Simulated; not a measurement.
# Cr2S2, PBE +U: a self-consistent calculation at fixed positions

Program: an electronic-structure code (development build), plane waves with its own PAW datasets. The cell is a known structure type with other elements put in, at an estimated volume. It was generated, and needn't be a real material.

## Input

Lengths are in Å, energies in eV and positions fractional. Keys for the starting density, mixing and convergence are left out.

```yaml
crystal:
  lattice:
    - [5.09231545, 2.54615773, 2.54615773]
    - [2.54615773, 5.09231545, 2.54615773]
    - [2.54615773, 2.54615773, 5.09231545]
  atoms:
    - { symbol: Cr, position: [0.0, 0.0, 0.0], spin: 3.0 }
    - { symbol: Cr, position: [0.5, 0.5, 0.5], spin: 3.0 }
    - { symbol: S, position: [0.25, 0.25, 0.25] }
    - { symbol: S, position: [0.75, 0.75, 0.75] }
kpoints:
  mp_grid: { grid: [6, 6, 6], shift: [0.0, 0.0, 0.0] }
magnetization:
  spin_polarized: true
scf:
  occupations: { method: fermi_dirac }
hamiltonian:
  pseudopotentials: { kind: paw }
  xc: pbe
  hubbard:
    sites: [{ species: Cr, l: d, u_eff: 5.03 }]
    projectors: all-electron-ortho-atomic
basis:
  ecutwfc: 420
```

## Result

- Free energy: -8557.4115 eV per cell, -2139.3529 eV per atom (its zero depends on the PAW datasets)
- Energy extrapolated to zero smearing: -8557.3894 eV per cell
- Valence electrons: 40
- k-points at the start of the run: 32
- Spin: collinear
- Total spin moment of the cell: about 8.0 μB

Electrons near each atom are the smooth valence density's integral over a sphere (radii in Å: Cr 1.40, S 1.32). The spheres may overlap, only waves up to 11 Å⁻¹ are summed, and the values aren't ionic charges. The spin moments are the program's own, from other spheres that don't overlap.

| Atom | Electrons | Spin moment, μB |
|---|---|---|
| Cr 1 | 13.11 | 3.73 |
| Cr 2 | 13.11 | 3.73 |
| S 3 | 5.49 | -0.23 |
| S 4 | 5.49 | -0.23 |

Long-wave Fourier components of the smooth valence density, as the integral over the cell of the density times exp(-iG·r), in electrons:

| h k l | d, Å | Re | Im |
|---|---|---|---|
| 2 2 2 | 2.940 | 13.4 | 0.00 |
| 0 1 1 | 2.940 | 13.4 | 0.00 |
| 1 0 1 | 2.940 | 13.4 | 0.00 |
| 1 1 0 | 2.940 | 13.4 | 0.00 |
| 1 1 2 | 2.546 | 20.5 | 0.00 |
| 1 2 1 | 2.546 | 20.5 | 0.00 |
| 2 1 1 | 2.546 | 20.5 | 0.00 |
| 2 3 3 | 1.800 | 12.8 | 0.00 |
| 3 2 3 | 1.800 | 12.8 | 0.00 |
| 3 3 2 | 1.800 | 12.8 | 0.00 |
| 0 1 -1 | 1.800 | 12.8 | 0.00 |
| 1 0 -1 | 1.800 | 12.8 | 0.00 |
| 1 -1 0 | 1.800 | 12.8 | 0.00 |
| 3 3 4 | 1.535 | 9.49 | 0.00 |

This state isn't known to be the ground state.
